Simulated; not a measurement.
# Ge4Ni4Ce4, a composed functional: a self-consistent calculation at fixed positions

Program: an electronic-structure code (development build), plane waves with its own PAW datasets. The cell is strained, with displaced atoms. It was generated, and needn't be a real material.

## Input

Lengths are in Å, energies in eV and positions fractional. Keys for the starting density, mixing and convergence are left out.

```yaml
crystal:
  lattice:
    - [7.059668, -0.011894, -0.059]
    - [-0.007071, 4.284691, -0.195735]
    - [-0.058927, -0.328833, 7.173656]
  atoms:
    - { symbol: Ge, position: [0.775386, 0.292246, 0.593823] }
    - { symbol: Ge, position: [0.682087, 0.777358, 0.076795] }
    - { symbol: Ge, position: [0.308897, 0.245497, 0.9207] }
    - { symbol: Ge, position: [0.15011, 0.71953, 0.413829] }
    - { symbol: Ni, position: [0.207692, 0.289371, 0.589447] }
    - { symbol: Ni, position: [0.279588, 0.733315, 0.093309] }
    - { symbol: Ni, position: [0.695068, 0.301957, 0.894607] }
    - { symbol: Ni, position: [0.802587, 0.766936, 0.389031] }
    - { symbol: Ce, position: [0.01382, 0.205307, 0.167335] }
    - { symbol: Ce, position: [0.505385, 0.723887, 0.718351] }
    - { symbol: Ce, position: [0.512247, 0.326135, 0.268626] }
    - { symbol: Ce, position: [0.01047, 0.746902, 0.811932] }
kpoints:
  mp_grid: { grid: [3, 4, 3], shift: [0.0, 0.5, 0.5] }
magnetization:
  spin_polarized: false
scf:
  occupations: { method: fermi_dirac }
  lower_state_search: "off"
hamiltonian:
  pseudopotentials: { kind: paw }
  xc: { exchange: { rpbe: 0.84, slater: 0.16 }, correlation: lyp }
basis:
  ecutwfc: 420
```

## Result

- Free energy: -66601.1600 eV per cell, -5550.0967 eV per atom (its zero depends on the PAW datasets)
- Energy extrapolated to zero smearing: -66600.9088 eV per cell
- Valence electrons: 176
- k-points at the start of the run: 18
- Spin: not polarised

Electrons near each atom are the smooth valence density's integral over a sphere (radii in Å: Ge 1.40, Ni 1.38, Ce 1.40). The spheres may overlap, only waves up to 11 Å⁻¹ are summed, and the values aren't ionic charges.

| Atom | Electrons |
|---|---|
| Ge 1 | 13.29 |
| Ge 2 | 13.42 |
| Ge 3 | 13.41 |
| Ge 4 | 13.25 |
| Ni 5 | 17.71 |
| Ni 6 | 17.93 |
| Ni 7 | 18.02 |
| Ni 8 | 17.78 |
| Ce 9 | 9.54 |
| Ce 10 | 9.53 |
| Ce 11 | 9.51 |
| Ce 12 | 9.53 |

Long-wave Fourier components of the smooth valence density, as its integral over the cell times exp(-iG·r), in electrons:

| h k l | d, Å | Re | Im |
|---|---|---|---|
| 0 0 1 | 7.150 | 6.74 | 0.34 |
| 1 0 0 | 7.059 | 0.68 | 0.59 |
| 1 0 -1 | 5.066 | -19.6 | 2.47 |
| 1 0 1 | 4.982 | -21.5 | -6.78 |
| 0 1 0 | 4.271 | -14.4 | 2.14 |
| 0 1 -1 | 3.824 | -28.6 | 6.56 |
| 1 -1 0 | 3.662 | 5.28 | -4.87 |
| 1 1 0 | 3.647 | 3.41 | 8.66 |
| 0 0 2 | 3.575 | 20.6 | -0.25 |
| 2 0 0 | 3.529 | -54.2 | -13.3 |
| 0 1 1 | 3.528 | 37.5 | -5.51 |
| 1 1 -1 | 3.369 | 7.32 | -7.87 |
| 1 -1 1 | 3.355 | -4.51 | -5.97 |
| 1 0 -2 | 3.211 | 22.1 | -8.75 |

This state isn't known to be the ground state.
